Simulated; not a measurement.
# O2Se2La2Cu2, r2SCAN +U: a self-consistent calculation at fixed positions

Program: an electronic-structure code (development build), plane waves with its own PAW datasets. The cell is a known structure type with other elements put in, then strained and with its atoms displaced. It was generated, and needn't be a real material.

## Input

Lengths are in Å, energies in eV and positions fractional. Keys for the starting density, mixing and convergence are left out.

```yaml
crystal:
  lattice:
    - [3.947038, -0.002703, -0.001224]
    - [-0.002703, 3.955262, -0.002326]
    - [-0.002609, -0.004957, 8.455653]
  atoms:
    - { symbol: O, position: [0.27621, 0.761508, 0.995957] }
    - { symbol: O, position: [0.74996, 0.264823, 0.004092] }
    - { symbol: Se, position: [0.232587, 0.235892, 0.655033] }
    - { symbol: Se, position: [0.774454, 0.772256, 0.339379] }
    - { symbol: La, position: [0.211337, 0.236486, 0.158275] }
    - { symbol: La, position: [0.744688, 0.781556, 0.841774] }
    - { symbol: Cu, position: [0.200885, 0.759447, 0.494496] }
    - { symbol: Cu, position: [0.767401, 0.258272, 0.499812] }
kpoints:
  mp_grid: { grid: [5, 5, 2], shift: [0.5, 0.5, 0.0] }
magnetization:
  spin_polarized: true
scf:
  occupations: { method: fermi_dirac }
hamiltonian:
  pseudopotentials: { kind: paw }
  xc: r2scan
  hubbard:
    projectors: all-electron-ortho-atomic
    sites: [{ species: Cu, l: d, u_eff: 2.23 }]
basis:
  ecutwfc: 500
```

## Result

- Free energy: -37896.0687 eV per cell, -4737.0086 eV per atom (its zero depends on the PAW datasets)
- Energy extrapolated to zero smearing: -37896.0687 eV per cell
- Valence electrons: 104
- k-points at the start of the run: 26
- Spin: collinear, with every site's spin moment under 0.01 μB

Electrons near each atom are the smooth valence density's integral over a sphere (radii in Å: O 0.95, Se 1.40, La 1.40, Cu 1.40). The spheres may overlap, only waves up to 11 Å⁻¹ are summed, and the values aren't ionic charges.

| Atom | Electrons |
|---|---|
| O 1 | 5.75 |
| O 2 | 5.74 |
| Se 3 | 15.44 |
| Se 4 | 15.54 |
| La 5 | 8.30 |
| La 6 | 8.29 |
| Cu 7 | 19.09 |
| Cu 8 | 18.98 |

Long-wave Fourier components of the smooth valence density, as its integral over the cell times exp(-iG·r), in electrons:

| h k l | d, Å | Re | Im |
|---|---|---|---|
| 0 0 1 | 8.456 | -31.0 | -0.95 |
| 0 0 2 | 4.228 | 28.0 | 0.81 |
| 0 1 0 | 3.955 | 4.58 | -0.17 |
| 1 0 0 | 3.947 | 10.4 | 0.83 |
| 0 1 -1 | 3.584 | -12.7 | 0.43 |
| 0 1 1 | 3.581 | 10.8 | 0.32 |
| 1 0 -1 | 3.577 | -19.7 | 1.75 |
| 1 0 1 | 3.576 | 2.79 | -2.00 |
| 0 1 -2 | 2.890 | 26.2 | -1.61 |
| 0 1 2 | 2.887 | -29.0 | 0.28 |
| 1 0 -2 | 2.886 | 28.4 | 0.27 |
| 1 0 2 | 2.884 | -20.9 | -0.27 |
| 0 0 3 | 2.818 | -6.03 | -0.43 |
| 1 -1 0 | 2.796 | -8.19 | -2.86 |

This state isn't known to be the ground state.
